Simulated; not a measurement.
# Sc2Si2Sm2, PBE: a self-consistent calculation at fixed positions

Program: an electronic-structure code (development build), plane waves with its own PAW datasets. The cell is strained, with displaced atoms. It was generated, and needn't be a real material.

## Input

Lengths are in Å, energies in eV and positions fractional. Keys for the starting density, mixing and convergence are left out.

```yaml
crystal:
  lattice:
    - [-0.075336, 4.233872, 0.013086]
    - [4.201801, -0.075336, -0.015329]
    - [2.091261, 2.055342, -7.814249]
  atoms:
    - { symbol: Sc, position: [0.457092, 0.980267, 0.005859] }
    - { symbol: Sc, position: [0.008562, 0.528976, 0.991057] }
    - { symbol: Si, position: [0.078881, 0.063201, 0.780227] }
    - { symbol: Si, position: [0.845631, 0.902837, 0.247292] }
    - { symbol: Sm, position: [0.321564, 0.295743, 0.342843] }
    - { symbol: Sm, position: [0.706129, 0.670442, 0.666972] }
kpoints:
  mp_grid: { grid: [5, 5, 3], shift: [0.5, 0.0, 0.5] }
magnetization:
  spin_polarized: false
scf:
  occupations: { method: fermi_dirac }
  lower_state_search: "off"
hamiltonian:
  pseudopotentials: { kind: paw }
  xc: pbe
basis:
  ecutwfc: 420
```

## Result

- Free energy: -22025.9363 eV per cell, -3670.9894 eV per atom (its zero depends on the PAW datasets)
- Energy extrapolated to zero smearing: -22025.0973 eV per cell
- Valence electrons: 62
- k-points at the start of the run: 38
- Spin: not polarised

Electrons near each atom are the smooth valence density's integral over a sphere (radii in Å: Sc 1.40, Si 1.40, Sm 1.40). The spheres may overlap, only waves up to 11 Å⁻¹ are summed, and the values aren't ionic charges.

| Atom | Electrons |
|---|---|
| Sc 1 | 9.72 |
| Sc 2 | 9.79 |
| Si 3 | 3.52 |
| Si 4 | 3.35 |
| Sm 5 | 13.71 |
| Sm 6 | 13.73 |

Long-wave Fourier components of the smooth valence density, as its integral over the cell times exp(-iG·r), in electrons:

| h k l | d, Å | Re | Im |
|---|---|---|---|
| 0 0 1 | 7.813 | 5.63 | 0.60 |
| 1 0 0 | 4.091 | -4.49 | -1.08 |
| 1 0 1 | 4.079 | -10.1 | 0.29 |
| 0 1 1 | 4.063 | -10.6 | 0.77 |
| 0 1 0 | 4.049 | -4.67 | 1.95 |
| 0 0 2 | 3.906 | 1.66 | 1.64 |
| 1 0 -1 | 3.294 | 17.1 | -4.46 |
| 0 1 2 | 3.281 | 16.4 | 1.81 |
| 1 0 2 | 3.275 | 16.8 | -3.80 |
| 0 1 -1 | 3.258 | 17.3 | 5.01 |
| 1 -1 0 | 3.036 | 6.81 | -4.81 |
| 1 1 1 | 2.929 | 6.36 | -0.69 |
| 1 -1 -1 | 2.838 | -21.0 | -0.24 |
| 1 -1 1 | 2.821 | -19.1 | 0.06 |

This state isn't known to be the ground state.
